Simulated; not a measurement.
# Ca8Cd4As7, a composed functional: a self-consistent calculation at fixed positions

Program: an electronic-structure code (development build), plane waves with its own PAW datasets. The cell is a crystal's, with a point defect. It was generated, and needn't be a real material.

## Input

Lengths are in Å, energies in eV and positions fractional. Keys for the starting density, mixing and convergence are left out.

```yaml
crystal:
  lattice:
    - [4.242205, -0.06021, 6.98758]
    - [2.190801, -8.175169, 0.027455]
    - [4.397217, 0.027842, -7.081265]
  atoms:
    - { symbol: Ca, position: [0.423386, 0.408973, 0.845991] }
    - { symbol: Ca, position: [0.945734, 0.423519, 0.403487] }
    - { symbol: Ca, position: [0.350438, 0.578925, 0.306701] }
    - { symbol: Ca, position: [0.861369, 0.59925, 0.816989] }
    - { symbol: Ca, position: [0.336497, 0.070048, 0.071609] }
    - { symbol: Ca, position: [0.870588, 0.055614, 0.640904] }
    - { symbol: Ca, position: [0.137992, 0.912905, 0.371232] }
    - { symbol: Ca, position: [0.61118, 0.94875, 0.941014] }
    - { symbol: Cd, position: [0.206507, 0.800665, 0.842677] }
    - { symbol: Cd, position: [0.786246, 0.777646, 0.385189] }
    - { symbol: Cd, position: [0.389153, 0.207476, 0.498045] }
    - { symbol: Cd, position: [0.892396, 0.218773, 0.987788] }
    - { symbol: As, position: [0.551861, 0.888862, 0.548687] }
    - { symbol: As, position: [0.222054, 0.112354, 0.713007] }
    - { symbol: As, position: [0.709801, 0.110172, 0.198181] }
    - { symbol: As, position: [0.145388, 0.387684, 0.157872] }
    - { symbol: As, position: [0.666802, 0.357469, 0.703891] }
    - { symbol: As, position: [0.101561, 0.650036, 0.571081] }
    - { symbol: As, position: [0.582894, 0.642862, 0.077689] }
kpoints:
  mp_grid: { grid: [3, 3, 3], shift: [0.0, 0.0, 0.0] }
magnetization:
  spin_polarized: false
scf:
  occupations: { method: fermi_dirac }
  lower_state_search: "off"
hamiltonian:
  pseudopotentials: { kind: paw }
  xc: { exchange: r2scan, correlation: pbe }
basis:
  ecutwfc: 500
```

## Result

- Free energy: -81708.6071 eV per cell, -4300.4530 eV per atom (its zero depends on the PAW datasets)
- Energy extrapolated to zero smearing: -81708.5467 eV per cell
- Valence electrons: 265
- k-points at the start of the run: 14
- Spin: not polarised

Electrons near each atom are the smooth valence density's integral over a sphere (radii in Å: Ca 1.40, Cd 1.40, As 1.40). The spheres may overlap, only waves up to 11 Å⁻¹ are summed, and the values aren't ionic charges.

| Atom | Electrons |
|---|---|
| Ca 1 | 8.43 |
| Ca 2 | 8.42 |
| Ca 3 | 8.44 |
| Ca 4 | 8.40 |
| Ca 5 | 8.50 |
| Ca 6 | 8.46 |
| Ca 7 | 8.42 |
| Ca 8 | 8.60 |
| Cd 9 | 18.84 |
| Cd 10 | 18.90 |
| Cd 11 | 18.76 |
| Cd 12 | 18.98 |
| As 13 | 14.11 |
| As 14 | 14.30 |
| As 15 | 14.20 |
| As 16 | 14.26 |
| As 17 | 14.44 |
| As 18 | 14.49 |
| As 19 | 14.13 |

Long-wave Fourier components of the smooth valence density, as the integral over the cell of the density times exp(-iG·r), in electrons:

| h k l | d, Å | Re | Im |
|---|---|---|---|
| 0 1 0 | 8.166 | 15.6 | -5.92 |
| 0 0 1 | 7.248 | -9.50 | 12.0 |
| 1 0 0 | 7.095 | -2.88 | 0.25 |
| 1 0 -1 | 7.033 | -13.9 | 6.86 |
| 0 1 1 | 6.139 | -3.87 | -9.31 |
| 1 1 0 | 6.094 | -12.3 | 3.61 |
| 1 1 -1 | 5.363 | 22.8 | -58.0 |
| 1 -1 -1 | 5.296 | -52.1 | 44.0 |
| 0 1 -1 | 4.907 | -9.08 | -21.8 |
| 1 -1 0 | 4.834 | -9.44 | 0.12 |
| 1 1 1 | 4.183 | 42.4 | -5.31 |
| 1 0 1 | 4.167 | 15.2 | 6.22 |
| 1 0 -2 | 4.130 | -11.2 | -6.88 |
| 0 2 0 | 4.083 | -25.5 | -10.6 |

This state isn't known to be the ground state.
